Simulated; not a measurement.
# Ge5V2, PBE: a self-consistent calculation at fixed positions

Program: an electronic-structure code (development build), plane waves with its own PAW datasets. The cell is a crystal's, with a point defect. It was generated, and needn't be a real material.

## Input

Lengths are in Å, energies in eV and positions fractional. Keys for the starting density, mixing and convergence are left out.

```yaml
crystal:
  lattice:
    - [4.944712, 0.020196, 0.024645]
    - [0.020196, 4.904253, 0.038699]
    - [0.024645, 0.038699, 4.811893]
  atoms:
    - { symbol: Ge, position: [0.269647, 0.995043, 0.49827] }
    - { symbol: Ge, position: [0.492644, 0.751806, 0.012895] }
    - { symbol: Ge, position: [0.751879, 0.99401, 0.505293] }
    - { symbol: Ge, position: [0.007432, 0.500385, 0.75509] }
    - { symbol: Ge, position: [0.999229, 0.492979, 0.261655] }
    - { symbol: V, position: [0.997343, 0.995348, 0.011781] }
    - { symbol: V, position: [0.49994, 0.505653, 0.504799] }
kpoints:
  mp_grid: { grid: [4, 4, 4], shift: [0.0, 0.5, 0.5] }
magnetization:
  spin_polarized: false
scf:
  occupations: { method: fermi_dirac }
  lower_state_search: "off"
hamiltonian:
  pseudopotentials: { kind: paw }
  xc: pbe
basis:
  ecutwfc: 420
```

## Result

- Free energy: -27297.3025 eV per cell, -3899.6146 eV per atom (its zero depends on the PAW datasets)
- Energy extrapolated to zero smearing: -27297.1599 eV per cell
- Valence electrons: 96
- k-points at the start of the run: 32
- Spin: not polarised

Electrons near each atom are the smooth valence density's integral over a sphere (radii in Å: Ge 1.40, V 1.40). The spheres may overlap, only waves up to 11 Å⁻¹ are summed, and the values aren't ionic charges.

| Atom | Electrons |
|---|---|
| Ge 1 | 13.14 |
| Ge 2 | 12.88 |
| Ge 3 | 13.12 |
| Ge 4 | 13.15 |
| Ge 5 | 13.16 |
| V 6 | 12.19 |
| V 7 | 12.22 |

Long-wave Fourier components of the smooth valence density, as its integral over the cell times exp(-iG·r), in electrons:

| h k l | d, Å | Re | Im |
|---|---|---|---|
| 1 0 0 | 4.944 | 10.5 | -0.79 |
| 0 1 0 | 4.904 | 0.14 | 12.9 |
| 0 0 1 | 4.811 | -12.3 | -1.15 |
| 1 1 0 | 3.496 | -3.32 | -10.3 |
| 1 -1 0 | 3.468 | -4.15 | 11.6 |
| 1 0 1 | 3.466 | 8.66 | -0.49 |
| 0 1 1 | 3.462 | -1.58 | 8.85 |
| 1 0 -1 | 3.431 | 8.49 | -0.33 |
| 0 1 -1 | 3.407 | -2.33 | 10.3 |
| 1 1 1 | 2.853 | -0.26 | -9.02 |
| 1 -1 -1 | 2.819 | 0.55 | 8.97 |
| 1 -1 1 | 2.808 | 1.09 | 8.32 |
| 1 1 -1 | 2.804 | 3.82 | -8.09 |
| 2 0 0 | 2.472 | 22.9 | 2.63 |

This state isn't known to be the ground state.
